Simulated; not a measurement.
# Bi4S4Br4, PBE: a self-consistent calculation at fixed positions

Program: an electronic-structure code (development build), plane waves with its own PAW datasets. The cell is a slab in vacuum. It was generated, and needn't be a real material.

## Input

Lengths are in Å, energies in eV and positions fractional. Keys for the starting density, mixing and convergence are left out.

```yaml
crystal:
  lattice:
    - [9.42892, 0.0, 0.0]
    - [0.033193, -7.856729, 0.0]
    - [0.0, 0.0, 12.622483]
  atoms:
    - { symbol: Bi, position: [0.121574, 0.142839, 0.080768] }
    - { symbol: Bi, position: [0.871489, 0.879409, 0.229609] }
    - { symbol: Bi, position: [0.366863, 0.641647, 0.07083] }
    - { symbol: Bi, position: [0.632548, 0.376615, 0.236711] }
    - { symbol: S, position: [0.028312, 0.79861, 0.08294] }
    - { symbol: S, position: [0.965887, 0.20116, 0.234833] }
    - { symbol: S, position: [0.455485, 0.296688, 0.073608] }
    - { symbol: S, position: [0.540309, 0.684748, 0.244298] }
    - { symbol: Br, position: [0.821129, 0.496155, 0.070302] }
    - { symbol: Br, position: [0.182528, 0.531268, 0.239354] }
    - { symbol: Br, position: [0.662858, 0.973876, 0.083475] }
    - { symbol: Br, position: [0.310407, 0.006899, 0.240975] }
kpoints:
  mp_grid: { grid: [2, 3, 1], shift: [0.5, 0.0, 0.0] }
magnetization:
  spin_polarized: false
scf:
  occupations: { method: fermi_dirac }
  lower_state_search: "off"
hamiltonian:
  pseudopotentials: { kind: paw }
  xc: pbe
basis:
  ecutwfc: 420
```

## Result

- Free energy: -64328.9010 eV per cell, -5360.7418 eV per atom (its zero depends on the PAW datasets)
- Energy extrapolated to zero smearing: -64328.8988 eV per cell
- Valence electrons: 112
- k-points at the start of the run: 3
- Spin: not polarised

Electrons near each atom are the smooth valence density's integral over a sphere (radii in Å: Bi 1.40, S 1.32, Br 1.40). The spheres may overlap, only waves up to 11 Å⁻¹ are summed, and the values aren't ionic charges.

| Atom | Electrons |
|---|---|
| Bi 1 | 12.63 |
| Bi 2 | 12.70 |
| Bi 3 | 12.54 |
| Bi 4 | 12.62 |
| S 5 | 5.22 |
| S 6 | 5.24 |
| S 7 | 5.08 |
| S 8 | 5.16 |
| Br 9 | 5.98 |
| Br 10 | 5.97 |
| Br 11 | 6.00 |
| Br 12 | 5.98 |

Long-wave Fourier components of the smooth valence density, as its integral over the cell times exp(-iG·r), in electrons:

| h k l | d, Å | Re | Im |
|---|---|---|---|
| 0 0 1 | 12.623 | 51.9 | -78.0 |
| 1 0 0 | 9.429 | 0.83 | -0.08 |
| 0 1 0 | 7.857 | -0.31 | 1.33 |
| 1 0 1 | 7.554 | 5.97 | -8.57 |
| 1 0 -1 | 7.554 | -4.52 | -6.26 |
| 0 1 1 | 6.670 | 0.50 | 0.22 |
| 0 1 -1 | 6.670 | -0.77 | 1.50 |
| 0 0 2 | 6.311 | -19.4 | -46.4 |
| 1 1 0 | 6.048 | 19.5 | -1.65 |
| 1 -1 0 | 6.023 | 19.1 | 1.25 |
| 1 1 1 | 5.455 | 8.33 | -17.2 |
| 1 1 -1 | 5.455 | 7.02 | 11.7 |
| 1 -1 1 | 5.436 | 7.55 | -10.3 |
| 1 -1 -1 | 5.436 | 9.99 | 17.7 |

This state isn't known to be the ground state.
